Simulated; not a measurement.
# Mg2Sb2Yb, r2SCAN: a self-consistent calculation at fixed positions

Program: an electronic-structure code (development build), plane waves with its own PAW datasets. The cell is a crystal's, with a point defect. It was generated, and needn't be a real material.

## Input

Lengths are in Å, energies in eV and positions fractional. Keys for the starting density, mixing and convergence are left out.

```yaml
crystal:
  lattice:
    - [4.529337, 0.089595, -0.002436]
    - [-2.187077, 4.07909, 0.025703]
    - [-0.00395, 0.045844, 7.626786]
  atoms:
    - { symbol: Mg, position: [0.688838, 0.305595, 0.226737] }
    - { symbol: Sb, position: [0.362343, 0.687896, 0.733795] }
    - { symbol: Yb, position: [0.955668, 0.958806, 0.002049] }
    - { symbol: Mg, position: [0.694058, 0.331734, 0.628739] }
    - { symbol: Sb, position: [0.362134, 0.653107, 0.346107] }
kpoints:
  mp_grid: { grid: [5, 5, 3], shift: [0.5, 0.0, 0.5] }
magnetization:
  spin_polarized: false
scf:
  occupations: { method: fermi_dirac }
  lower_state_search: standard
hamiltonian:
  pseudopotentials: { kind: paw }
  xc: r2scan
basis:
  ecutwfc: 500
```

## Result

- Free energy: -30658.4194 eV per cell, -6131.6839 eV per atom (its zero depends on the PAW datasets)
- Energy extrapolated to zero smearing: -30658.3735 eV per cell
- Valence electrons: 74
- k-points at the start of the run: 38
- Spin: not polarised

Electrons near each atom are the smooth valence density's integral over a sphere (radii in Å: Mg 1.40, Sb 1.40, Yb 1.40). The spheres may overlap, only waves up to 11 Å⁻¹ are summed, and the values aren't ionic charges.

| Atom | Electrons |
|---|---|
| Mg 1 | 9.04 |
| Sb 2 | 13.26 |
| Yb 3 | 21.97 |
| Mg 4 | 8.86 |
| Sb 5 | 13.16 |

Long-wave Fourier components of the smooth valence density, as its integral over the cell times exp(-iG·r), in electrons:

| h k l | d, Å | Re | Im |
|---|---|---|---|
| 0 0 1 | 7.626 | 8.14 | -0.41 |
| 0 1 0 | 4.121 | 1.18 | 9.76 |
| 1 0 0 | 4.034 | -1.77 | 3.38 |
| 1 -1 0 | 3.905 | 0.07 | 9.06 |
| 0 0 2 | 3.813 | -3.53 | -2.72 |
| 0 1 1 | 3.644 | 18.6 | 3.00 |
| 0 1 -1 | 3.608 | 28.1 | 1.76 |
| 1 0 1 | 3.573 | 26.3 | 5.88 |
| 1 0 -1 | 3.559 | 19.7 | 6.75 |
| 1 -1 -1 | 3.485 | 23.9 | -2.16 |
| 1 -1 1 | 3.466 | 20.3 | -3.45 |
| 0 1 2 | 2.816 | 9.99 | 0.20 |
| 0 1 -2 | 2.782 | 35.0 | 0.62 |
| 1 0 2 | 2.777 | 37.9 | 5.15 |

This state isn't known to be the ground state.
